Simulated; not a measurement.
# Sr2GaTaO6, PBE: a self-consistent calculation at fixed positions

Program: an electronic-structure code (development build), plane waves with its own PAW datasets. The cell is strained, with displaced atoms. It was generated, and needn't be a real material.

## Input

Lengths are in Å, energies in eV and positions fractional. Keys for the starting density, mixing and convergence are left out.

```yaml
crystal:
  lattice:
    - [0.01076, 5.579863, 0.0044]
    - [5.611117, 0.01076, 0.000465]
    - [2.810609, 2.792196, -3.980326]
  atoms:
    - { symbol: Sr, position: [0.777476, 0.279101, 0.454999] }
    - { symbol: Sr, position: [0.294753, 0.77575, 0.441959] }
    - { symbol: Ga, position: [0.003483, 0.009128, 0.025835] }
    - { symbol: Ta, position: [0.468213, 0.523973, 0.023834] }
    - { symbol: O, position: [0.242753, 0.290161, 0.500909] }
    - { symbol: O, position: [0.744029, 0.743307, 0.51838] }
    - { symbol: O, position: [0.209213, 0.249546, 0.980188] }
    - { symbol: O, position: [0.242969, 0.778229, 0.039955] }
    - { symbol: O, position: [0.792757, 0.755219, 0.950766] }
    - { symbol: O, position: [0.708939, 0.22589, 0.994333] }
kpoints:
  mp_grid: { grid: [4, 4, 5], shift: [0.0, 0.0, 0.5] }
magnetization:
  spin_polarized: false
scf:
  occupations: { method: cold, width: 0.0464 }
  lower_state_search: "off"
hamiltonian:
  pseudopotentials: { kind: paw }
  xc: pbe
basis:
  ecutwfc: 420
```

## Result

- Free energy: -24218.0592 eV per cell, -2421.8059 eV per atom (its zero depends on the PAW datasets)
- Energy extrapolated to zero smearing: -24218.0592 eV per cell
- Valence electrons: 82
- k-points at the start of the run: 42
- Spin: not polarised

Electrons near each atom are the smooth valence density's integral over a sphere (radii in Å: Sr 1.40, Ga 1.40, Ta 1.40, O 0.95). The spheres may overlap, only waves up to 11 Å⁻¹ are summed, and the values aren't ionic charges.

| Atom | Electrons |
|---|---|
| Sr 1 | 8.05 |
| Sr 2 | 8.14 |
| Ga 3 | 13.80 |
| Ta 4 | 11.88 |
| O 5 | 5.77 |
| O 6 | 5.74 |
| O 7 | 5.89 |
| O 8 | 5.84 |
| O 9 | 5.71 |
| O 10 | 5.69 |

Long-wave Fourier components of the smooth valence density, as its integral over the cell times exp(-iG·r), in electrons:

| h k l | d, Å | Re | Im |
|---|---|---|---|
| 0 1 0 | 4.588 | 1.84 | 0.86 |
| 0 1 1 | 4.587 | 5.84 | -0.45 |
| 1 0 0 | 4.574 | 2.68 | -1.97 |
| 1 0 1 | 4.567 | -0.02 | -2.04 |
| 0 0 1 | 3.983 | 16.7 | -5.08 |
| 1 1 1 | 3.964 | 15.6 | -5.33 |
| 1 -1 0 | 3.949 | 15.7 | 3.80 |
| 1 1 0 | 2.811 | 13.8 | -1.86 |
| 1 1 2 | 2.808 | 12.9 | -5.32 |
| 1 -1 -1 | 2.806 | 12.9 | -4.32 |
| 0 2 1 | 2.805 | 14.1 | -8.05 |
| 1 -1 1 | 2.803 | 13.9 | 3.05 |
| 2 0 1 | 2.790 | 15.6 | -4.42 |
| 0 1 -1 | 2.400 | 5.44 | 0.65 |

This state isn't known to be the ground state.
